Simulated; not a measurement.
# Tl4Ge4Se8S4Co4Hg4I4, r2SCAN: a self-consistent calculation at fixed positions

Program: an electronic-structure code (development build), plane waves with its own PAW datasets. The cell is a stack of two films. It was generated, and needn't be a real material.

## Input

Lengths are in Å, energies in eV and positions fractional. Keys for the starting density, mixing and convergence are left out.

```yaml
crystal:
  lattice:
    - [7.25838, -0.023597, -0.144752]
    - [-0.021319, 6.64251, -0.117892]
    - [-0.32287, -0.29106, 16.25898]
  atoms:
    - { symbol: Tl, position: [0.522516, 0.428628, 0.123687] }
    - { symbol: Tl, position: [0.014367, 0.928036, 0.370997] }
    - { symbol: Tl, position: [0.514531, 0.9265, 0.114194] }
    - { symbol: Tl, position: [0.03439, 0.415972, 0.372282] }
    - { symbol: Ge, position: [0.027979, 0.419501, 0.119483] }
    - { symbol: Ge, position: [0.514026, 0.915973, 0.36652] }
    - { symbol: Ge, position: [0.021778, 0.912602, 0.120587] }
    - { symbol: Ge, position: [0.513638, 0.433769, 0.365934] }
    - { symbol: Se, position: [0.183735, 0.170506, 0.200451] }
    - { symbol: Se, position: [0.684796, 0.685924, 0.443135] }
    - { symbol: Se, position: [0.168687, 0.694524, 0.04612] }
    - { symbol: Se, position: [0.675857, 0.180548, 0.289159] }
    - { symbol: Se, position: [0.86521, 0.177971, 0.037731] }
    - { symbol: Se, position: [0.36629, 0.683712, 0.293589] }
    - { symbol: Se, position: [0.858943, 0.680976, 0.200496] }
    - { symbol: Se, position: [0.373486, 0.17156, 0.448244] }
    - { symbol: S, position: [0.4307, 0.225845, 0.714131] }
    - { symbol: S, position: [0.92343, 0.995812, 0.560941] }
    - { symbol: S, position: [0.930912, 0.534519, 0.95137] }
    - { symbol: S, position: [0.434011, 0.737694, 0.806335] }
    - { symbol: Co, position: [0.516414, 0.534031, 0.703785] }
    - { symbol: Co, position: [0.02393, 0.710664, 0.576587] }
    - { symbol: Co, position: [0.022116, 0.209712, 0.938814] }
    - { symbol: Co, position: [0.518374, 0.038404, 0.816249] }
    - { symbol: Hg, position: [0.118801, 0.139731, 0.649935] }
    - { symbol: Hg, position: [0.628061, 0.093807, 0.6208] }
    - { symbol: Hg, position: [0.629796, 0.586861, 0.900243] }
    - { symbol: Hg, position: [0.116544, 0.64533, 0.860355] }
    - { symbol: I, position: [0.887316, 0.52605, 0.697899] }
    - { symbol: I, position: [0.418331, 0.709211, 0.575944] }
    - { symbol: I, position: [0.395661, 0.21806, 0.939669] }
    - { symbol: I, position: [0.898318, 0.029043, 0.818572] }
kpoints:
  mp_grid: { grid: [3, 3, 2], shift: [0.5, 0.0, 0.5] }
magnetization:
  spin_polarized: false
scf:
  occupations: { method: fermi_dirac, width: 0.0591 }
  lower_state_search: "off"
hamiltonian:
  pseudopotentials: { kind: paw }
  xc: r2scan
total_charge: -1
basis:
  ecutwfc: 500
```

## Result

- Free energy: -216427.5949 eV per cell, -6763.3623 eV per atom (its zero depends on the PAW datasets)
- Energy extrapolated to zero smearing: -216427.4612 eV per cell
- Valence electrons: 477
- k-points at the start of the run: 9
- Spin: not polarised

Electrons near each atom are the smooth valence density's integral over a sphere (radii in Å: Tl 1.40, Ge 1.40, Se 1.40, S 1.32, Co 1.39, Hg 1.40, I 1.40). The spheres may overlap, only waves up to 11 Å⁻¹ are summed, and the values aren't ionic charges.

| Atom | Electrons |
|---|---|
| Tl 1 | 11.23 |
| Tl 2 | 11.25 |
| Tl 3 | 11.23 |
| Tl 4 | 11.21 |
| Ge 5 | 13.14 |
| Ge 6 | 13.35 |
| Ge 7 | 13.34 |
| Ge 8 | 13.18 |
| Se 9 | 15.13 |
| Se 10 | 15.18 |
| Se 11 | 15.36 |
| Se 12 | 15.07 |
| Se 13 | 15.53 |
| Se 14 | 15.33 |
| Se 15 | 15.10 |
| Se 16 | 15.09 |
| S 17 | 5.67 |
| S 18 | 5.76 |
| S 19 | 5.78 |
| S 20 | 5.67 |
| Co 21 | 16.85 |
| Co 22 | 16.61 |
| Co 23 | 17.23 |
| Co 24 | 16.94 |
| Hg 25 | 18.78 |
| Hg 26 | 18.73 |
| Hg 27 | 18.76 |
| Hg 28 | 18.78 |
| I 29 | 15.16 |
| I 30 | 15.16 |
| I 31 | 15.17 |
| I 32 | 15.20 |

Long-wave Fourier components of the smooth valence density, as its integral over the cell times exp(-iG·r), in electrons:

| h k l | d, Å | Re | Im |
|---|---|---|---|
| 0 0 1 | 16.241 | 13.5 | 7.35 |
| 0 0 2 | 8.121 | -10.5 | 2.82 |
| 1 0 0 | 7.254 | -0.72 | 1.99 |
| 1 0 -1 | 6.724 | 52.3 | -3.39 |
| 0 1 0 | 6.639 | 2.94 | 2.95 |
| 1 0 1 | 6.527 | 36.0 | -8.41 |
| 0 1 -1 | 6.224 | -12.3 | -22.9 |
| 0 1 1 | 6.070 | -8.76 | -23.0 |
| 1 0 -2 | 5.521 | 26.0 | 29.3 |
| 0 0 3 | 5.414 | 19.7 | 4.61 |
| 1 0 2 | 5.306 | 13.5 | -52.9 |
| 0 1 -2 | 5.233 | -0.71 | 6.42 |
| 0 1 2 | 5.052 | 4.10 | -5.25 |
| 1 -1 0 | 4.916 | 4.22 | -3.80 |

This state isn't known to be the ground state.
